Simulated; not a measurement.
# LuMg2As2, r2SCAN: a self-consistent calculation at fixed positions

Program: an electronic-structure code (development build), plane waves with its own PAW datasets. The cell is a known structure type with other elements put in, then strained and with its atoms displaced. It was generated, and needn't be a real material.

## Input

Lengths are in Å, energies in eV and positions fractional. Keys for the starting density, mixing and convergence are left out.

```yaml
crystal:
  lattice:
    - [2.263227, 3.813524, 0.02185]
    - [-2.185139, 3.76844, 0.027542]
    - [-0.00935, 0.046848, 7.222101]
  atoms:
    - { symbol: Lu, position: [0.03591, 0.984056, 0.968961] }
    - { symbol: Mg, position: [0.29966, 0.371789, 0.640695] }
    - { symbol: Mg, position: [0.642779, 0.687779, 0.366856] }
    - { symbol: As, position: [0.352971, 0.321387, 0.227472] }
    - { symbol: As, position: [0.670823, 0.623221, 0.743765] }
kpoints:
  mp_grid: { grid: [5, 5, 3], shift: [0.0, 0.5, 0.0] }
magnetization:
  spin_polarized: false
scf:
  occupations: { method: fermi_dirac }
  lower_state_search: "off"
hamiltonian:
  pseudopotentials: { kind: paw }
  xc: r2scan
basis:
  ecutwfc: 500
```

## Result

- Free energy: -28329.6648 eV per cell, -5665.9330 eV per atom (its zero depends on the PAW datasets)
- Energy extrapolated to zero smearing: -28329.6345 eV per cell
- Valence electrons: 75
- k-points at the start of the run: 38
- Spin: not polarised

Electrons near each atom are the smooth valence density's integral over a sphere (radii in Å: Lu 1.40, Mg 1.40, As 1.40). The spheres may overlap, only waves up to 11 Å⁻¹ are summed, and the values aren't ionic charges.

| Atom | Electrons |
|---|---|
| Lu 1 | 22.70 |
| Mg 2 | 8.99 |
| Mg 3 | 8.89 |
| As 4 | 14.15 |
| As 5 | 14.27 |

Long-wave Fourier components of the smooth valence density, as its integral over the cell times exp(-iG·r), in electrons:

| h k l | d, Å | Re | Im |
|---|---|---|---|
| 0 0 1 | 7.222 | 12.0 | 4.87 |
| 1 0 0 | 3.871 | -1.00 | -4.76 |
| 0 1 0 | 3.802 | -2.53 | 1.12 |
| 1 1 0 | 3.790 | 3.20 | -3.19 |
| 0 0 2 | 3.611 | -7.12 | 3.24 |
| 1 0 1 | 3.418 | 13.7 | 1.40 |
| 1 0 -1 | 3.406 | 29.0 | -11.6 |
| 0 1 1 | 3.377 | 14.1 | -2.62 |
| 1 1 1 | 3.374 | 32.4 | 5.18 |
| 0 1 -1 | 3.352 | 30.9 | 0.38 |
| 1 1 -1 | 3.338 | 11.1 | -5.66 |
| 1 0 2 | 2.646 | 13.4 | 2.05 |
| 1 0 -2 | 2.635 | 36.1 | -9.13 |
| 1 1 2 | 2.631 | 35.8 | 5.78 |

This state isn't known to be the ground state.
